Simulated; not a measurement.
# B, PBE: a self-consistent calculation at fixed positions

Program: an electronic-structure code (development build), plane waves with its own PAW datasets. The system is an isolated atom, molecule or cluster in a periodic box.

## Input

Lengths are in Å, energies in eV and positions fractional. Keys for the starting density, mixing and convergence are left out.

```yaml
crystal:
  lattice:
    - [11.412414, 0.0, 0.0]
    - [0.0, 8.280486, 0.0]
    - [0.0, 0.0, 8.985979]
  atoms:
    - { symbol: B, position: [0.415037, 0.48607, 0.947423] }
kpoints:
  mp_grid: { grid: [1, 1, 1], shift: [0.0, 0.0, 0.0] }
magnetization:
  spin_polarized: false
scf:
  occupations: { method: fermi_dirac }
  lower_state_search: "off"
hamiltonian:
  pseudopotentials: { kind: paw }
  xc: pbe
basis:
  ecutwfc: 420
```

## Result

- Free energy: -149.4807 eV per cell, -149.4807 eV per atom (its zero depends on the PAW datasets)
- Energy extrapolated to zero smearing: -149.3455 eV per cell
- Valence electrons: 3
- k-points at the start of the run: 1
- Spin: not polarised

Electrons near each atom are the smooth valence density's integral over a sphere (radii in Å: B 1.15). The spheres may overlap, only waves up to 11 Å⁻¹ are summed, and the values aren't ionic charges.

| Atom | Electrons |
|---|---|
| B 1 | 1.88 |

Long-wave Fourier components of the smooth valence density, as its integral over the cell times exp(-iG·r), in electrons:

| h k l | d, Å | Re | Im |
|---|---|---|---|
| 1 0 0 | 11.412 | -2.40 | -1.42 |
| 0 0 1 | 8.986 | 2.52 | 0.86 |
| 0 1 0 | 8.280 | -2.60 | -0.23 |
| 1 0 1 | 7.060 | -1.61 | -1.88 |
| 1 0 -1 | 7.060 | -2.43 | -0.50 |
| 1 1 0 | 6.702 | 1.98 | 1.41 |
| 1 -1 0 | 6.702 | 2.19 | 1.05 |
| 0 1 1 | 6.089 | -2.13 | -0.94 |
| 0 1 -1 | 6.089 | -2.26 | 0.56 |
| 2 0 0 | 5.706 | 1.08 | 1.97 |
| 1 1 1 | 5.372 | 1.26 | 1.77 |
| 1 1 -1 | 5.372 | 2.08 | 0.62 |
| 1 -1 1 | 5.372 | 1.55 | 1.52 |
| 1 -1 -1 | 5.372 | 2.16 | 0.25 |

This state isn't known to be the ground state.
